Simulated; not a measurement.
# Se4Y4F3, PBE: a self-consistent calculation at fixed positions

Program: an electronic-structure code (development build), plane waves with its own PAW datasets. The cell is a crystal's, with a point defect. It was generated, and needn't be a real material.

## Input

Lengths are in Å, energies in eV and positions fractional. Keys for the starting density, mixing and convergence are left out.

```yaml
crystal:
  lattice:
    - [9.869163, -0.003514, 0.000375]
    - [-0.002238, 6.289125, -0.002651]
    - [0.000154, -0.001713, 4.064744]
  atoms:
    - { symbol: Se, position: [0.424283, 0.24465, 0.250268] }
    - { symbol: Se, position: [0.597923, 0.779387, 0.757508] }
    - { symbol: Se, position: [0.920011, 0.277091, 0.26971] }
    - { symbol: Se, position: [0.058487, 0.718402, 0.779645] }
    - { symbol: "Y", position: [0.167646, 0.029254, 0.30005] }
    - { symbol: "Y", position: [0.83195, 0.98818, 0.748872] }
    - { symbol: "Y", position: [0.68177, 0.476978, 0.231087] }
    - { symbol: "Y", position: [0.343195, 0.525044, 0.698978] }
    - { symbol: F, position: [0.463154, 0.080646, 0.765055] }
    - { symbol: F, position: [0.950412, 0.39808, 0.741814] }
    - { symbol: F, position: [0.032249, 0.621586, 0.202822] }
kpoints:
  mp_grid: { grid: [2, 3, 5], shift: [0.5, 0.0, 0.0] }
magnetization:
  spin_polarized: false
scf:
  occupations: { method: fermi_dirac }
  lower_state_search: "off"
hamiltonian:
  pseudopotentials: { kind: paw }
  xc: pbe
basis:
  ecutwfc: 420
```

## Result

- Free energy: -39698.7935 eV per cell, -3608.9812 eV per atom (its zero depends on the PAW datasets)
- Energy extrapolated to zero smearing: -39698.6646 eV per cell
- Valence electrons: 129
- k-points at the start of the run: 15
- Spin: not polarised

Electrons near each atom are the smooth valence density's integral over a sphere (radii in Å: Se 1.40, Y 1.40, F 0.96). The spheres may overlap, only waves up to 11 Å⁻¹ are summed, and the values aren't ionic charges.

| Atom | Electrons |
|---|---|
| Se 1 | 15.12 |
| Se 2 | 15.10 |
| Se 3 | 15.23 |
| Se 4 | 15.32 |
| Y 5 | 8.78 |
| Y 6 | 8.92 |
| Y 7 | 8.84 |
| Y 8 | 8.83 |
| F 9 | 6.66 |
| F 10 | 6.72 |
| F 11 | 6.73 |

Long-wave Fourier components of the smooth valence density, as its integral over the cell times exp(-iG·r), in electrons:

| h k l | d, Å | Re | Im |
|---|---|---|---|
| 1 0 0 | 9.869 | 8.29 | 3.67 |
| 0 1 0 | 6.289 | -6.33 | -3.84 |
| 1 -1 0 | 5.306 | -5.07 | -6.28 |
| 1 1 0 | 5.302 | -7.35 | 3.63 |
| 2 0 0 | 4.935 | 30.6 | 6.12 |
| 0 0 1 | 4.065 | -0.16 | 6.30 |
| 2 -1 0 | 3.884 | -47.7 | 0.17 |
| 2 1 0 | 3.881 | 37.8 | -3.60 |
| 1 0 1 | 3.759 | -3.21 | -2.46 |
| 1 0 -1 | 3.758 | 5.14 | 7.05 |
| 0 1 -1 | 3.415 | 38.3 | -1.47 |
| 0 1 1 | 3.413 | -40.7 | 11.7 |
| 3 0 0 | 3.290 | 10.6 | -4.17 |
| 1 -1 1 | 3.228 | -25.4 | -8.18 |

This state isn't known to be the ground state.
